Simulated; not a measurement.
# BiNaF6, r2SCAN: a self-consistent calculation at fixed positions

Program: an electronic-structure code (development build), plane waves with its own PAW datasets. The cell matches entry 1527497 of the Crystallography Open Database, at 1.004 times its volume per atom.

## Input

Lengths are in Å, energies in eV and positions fractional. Keys for the starting density, mixing and convergence are left out.

```yaml
crystal:
  lattice:
    - [2.7377382, 1.58063826, 5.06023942]
    - [-2.7377382, 1.58063826, 5.06023942]
    - [0.0, -3.1612665, 5.06023942]
  atoms:
    - { symbol: Bi, position: [0.0, 0.0, 0.0] }
    - { symbol: Na, position: [0.5, 0.5, 0.5] }
    - { symbol: F, position: [0.399, 0.815, 0.026] }
    - { symbol: F, position: [0.026, 0.399, 0.815] }
    - { symbol: F, position: [0.815, 0.026, 0.399] }
    - { symbol: F, position: [0.601, 0.185, 0.974] }
    - { symbol: F, position: [0.974, 0.601, 0.185] }
    - { symbol: F, position: [0.185, 0.974, 0.601] }
kpoints:
  mp_grid: { grid: [4, 4, 4], shift: [0.0, 0.0, 0.0] }
magnetization:
  spin_polarized: false
scf:
  occupations: { method: tetrahedron }
  lower_state_search: "off"
hamiltonian:
  pseudopotentials: { kind: paw }
  xc: r2scan
basis:
  ecutwfc: 500
```

## Result

- Free energy: -18759.1184 eV per cell, -2344.8898 eV per atom (its zero depends on the PAW datasets)
- Valence electrons: 66
- k-points at the start of the run: 14
- Spin: not polarised

Electrons near each atom are the smooth valence density's integral over a sphere (radii in Å: Bi 1.40, Na 1.40, F 0.96). The spheres may overlap, only waves up to 11 Å⁻¹ are summed, and the values aren't ionic charges.

| Atom | Electrons |
|---|---|
| Bi 1 | 13.13 |
| Na 2 | 8.13 |
| F 3 | 6.70 |
| F 4 | 6.70 |
| F 5 | 6.70 |
| F 6 | 6.70 |
| F 7 | 6.70 |
| F 8 | 6.70 |

Long-wave Fourier components of the smooth valence density, as its integral over the cell times exp(-iG·r), in electrons:

| h k l | d, Å | Re | Im |
|---|---|---|---|
| 1 1 1 | 5.060 | 5.85 | 0.00 |
| 0 0 1 | 4.526 | 10.3 | 0.00 |
| 0 1 0 | 4.526 | 10.3 | 0.00 |
| 1 0 0 | 4.526 | 10.3 | 0.00 |
| 1 0 1 | 4.022 | 15.5 | 0.00 |
| 0 1 1 | 4.022 | 15.5 | 0.00 |
| 1 1 0 | 4.022 | 15.5 | 0.00 |
| 1 1 2 | 2.963 | 16.4 | 0.00 |
| 2 1 1 | 2.963 | 16.4 | 0.00 |
| 1 2 1 | 2.963 | 16.4 | 0.00 |
| 0 1 -1 | 2.738 | -0.26 | 0.00 |
| 1 0 -1 | 2.738 | -0.26 | 0.00 |
| 1 -1 0 | 2.738 | -0.26 | 0.00 |
| 2 1 2 | 2.557 | -5.71 | 0.00 |

This state isn't known to be the ground state.
